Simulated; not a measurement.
# O6C2Na4, PBE: a self-consistent calculation at fixed positions

Program: an electronic-structure code (development build), plane waves with its own PAW datasets. The cell is strained, with displaced atoms. It was generated, and needn't be a real material.

## Input

Lengths are in Å, energies in eV and positions fractional. Keys for the starting density, mixing and convergence are left out.

```yaml
crystal:
  lattice:
    - [4.332128, 2.516844, -0.029628]
    - [4.401082, -2.635516, 0.21634]
    - [0.597517, 0.28447, -6.330703]
  atoms:
    - { symbol: O, position: [0.393392, 0.810988, 0.72836] }
    - { symbol: O, position: [0.208161, 0.576361, 0.275048] }
    - { symbol: O, position: [0.59305, 0.207972, 0.277441] }
    - { symbol: O, position: [0.808404, 0.401525, 0.732771] }
    - { symbol: C, position: [0.66503, 0.654556, 0.745485] }
    - { symbol: C, position: [0.34327, 0.322948, 0.248299] }
    - { symbol: Na, position: [0.995838, 0.009207, 0.009572] }
    - { symbol: Na, position: [0.006718, 0.007069, 0.482959] }
    - { symbol: O, position: [0.786018, 0.779383, 0.809006] }
    - { symbol: O, position: [0.227171, 0.212188, 0.190536] }
    - { symbol: Na, position: [0.662398, 0.676748, 0.251253] }
    - { symbol: Na, position: [0.343374, 0.333656, 0.750797] }
kpoints:
  mp_grid: { grid: [4, 4, 3], shift: [0.0, 0.0, 0.5] }
magnetization:
  spin_polarized: false
scf:
  occupations: { method: methfessel_paxton, width: 0.0155 }
  lower_state_search: "off"
hamiltonian:
  pseudopotentials: { kind: paw }
  xc: pbe
basis:
  ecutwfc: 420
```

## Result

- Free energy: -9850.8919 eV per cell, -820.9077 eV per atom (its zero depends on the PAW datasets)
- Energy extrapolated to zero smearing: -9850.8919 eV per cell
- Valence electrons: 80
- k-points at the start of the run: 26
- Spin: not polarised

Electrons near each atom are the smooth valence density's integral over a sphere (radii in Å: O 0.95, C 1.06, Na 1.40). The spheres may overlap, only waves up to 11 Å⁻¹ are summed, and the values aren't ionic charges.

| Atom | Electrons |
|---|---|
| O 1 | 6.10 |
| O 2 | 6.27 |
| O 3 | 6.29 |
| O 4 | 6.25 |
| C 5 | 7.54 |
| C 6 | 8.48 |
| Na 7 | 8.40 |
| Na 8 | 8.37 |
| O 9 | 6.19 |
| O 10 | 6.39 |
| Na 11 | 8.23 |
| Na 12 | 8.24 |

Long-wave Fourier components of the smooth valence density, as its integral over the cell times exp(-iG·r), in electrons:

| h k l | d, Å | Re | Im |
|---|---|---|---|
| 0 0 1 | 6.321 | 0.86 | -1.27 |
| 0 1 0 | 4.492 | 1.81 | -1.45 |
| 1 0 0 | 4.357 | 0.79 | -0.55 |
| 1 1 0 | 4.354 | 1.07 | -0.41 |
| 1 0 1 | 3.800 | -3.43 | 0.32 |
| 0 1 -1 | 3.738 | 6.77 | 1.12 |
| 1 1 1 | 3.718 | 3.17 | -0.13 |
| 0 1 1 | 3.590 | -3.37 | -1.30 |
| 1 1 -1 | 3.467 | -11.2 | 0.46 |
| 1 0 -1 | 3.407 | 6.20 | 0.67 |
| 0 0 2 | 3.161 | -29.7 | 1.39 |
| 1 0 2 | 2.713 | 19.2 | 0.65 |
| 1 1 2 | 2.654 | 14.9 | -0.14 |
| 0 1 -2 | 2.639 | 27.4 | -0.04 |

This state isn't known to be the ground state.
